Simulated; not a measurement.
# Gd3, r2SCAN: a self-consistent calculation at fixed positions

Program: an electronic-structure code (development build), plane waves with its own PAW datasets. The system is an isolated atom, molecule or cluster in a periodic box.

## Input

Lengths are in Å, energies in eV and positions fractional. Keys for the starting density, mixing and convergence are left out.

```yaml
crystal:
  lattice:
    - [11.979422, 0.0, 0.0]
    - [0.0, 11.979422, 0.0]
    - [0.0, 0.0, 11.979422]
  atoms:
    - { symbol: Gd, position: [0.5, 0.5, 0.5] }
    - { symbol: Gd, position: [0.668308978, 0.331691022, 0.308039576] }
    - { symbol: Gd, position: [0.331691022, 0.331691022, 0.308039576] }
kpoints:
  mp_grid: { grid: [1, 1, 1], shift: [0.0, 0.0, 0.0] }
magnetization:
  spin_polarized: false
scf:
  occupations: { method: fermi_dirac }
hamiltonian:
  pseudopotentials: { kind: paw }
  xc: r2scan
basis:
  ecutwfc: 500
```

## Result

- Free energy: -28008.3884 eV per cell, -9336.1295 eV per atom (its zero depends on the PAW datasets)
- Energy extrapolated to zero smearing: -28008.3107 eV per cell
- Valence electrons: 54
- k-points at the start of the run: 1 (the crystal's symmetry wasn't imposed)
- Spin: not polarised

Electrons near each atom are the smooth valence density's integral over a sphere (radii in Å: Gd 1.40). The spheres may overlap, only waves up to 11 Å⁻¹ are summed, and the values aren't ionic charges.

| Atom | Electrons |
|---|---|
| Gd 1 | 15.76 |
| Gd 2 | 15.75 |
| Gd 3 | 15.75 |

Long-wave Fourier components of the smooth valence density, as its integral over the cell times exp(-iG·r), in electrons:

| h k l | d, Å | Re | Im |
|---|---|---|---|
| 0 0 1 | 11.979 | -29.4 | -32.0 |
| 0 1 0 | 11.979 | -34.0 | -29.9 |
| 1 0 0 | 11.979 | -34.1 | 0.00 |
| 0 1 1 | 8.471 | -4.39 | 25.3 |
| 0 1 -1 | 8.471 | 49.0 | -4.87 |
| 1 0 1 | 8.471 | 22.2 | 15.2 |
| 1 0 -1 | 8.471 | 22.2 | -15.2 |
| 1 1 0 | 8.471 | 24.4 | 14.2 |
| 1 -1 0 | 8.471 | 24.4 | -14.2 |
| 1 1 1 | 6.916 | -5.82 | -12.1 |
| 1 1 -1 | 6.916 | -31.2 | 2.32 |
| 1 -1 1 | 6.916 | -31.2 | -2.32 |
| 1 -1 -1 | 6.916 | -5.82 | 12.1 |
| 0 0 2 | 5.990 | -7.32 | 20.3 |

This state isn't known to be the ground state.
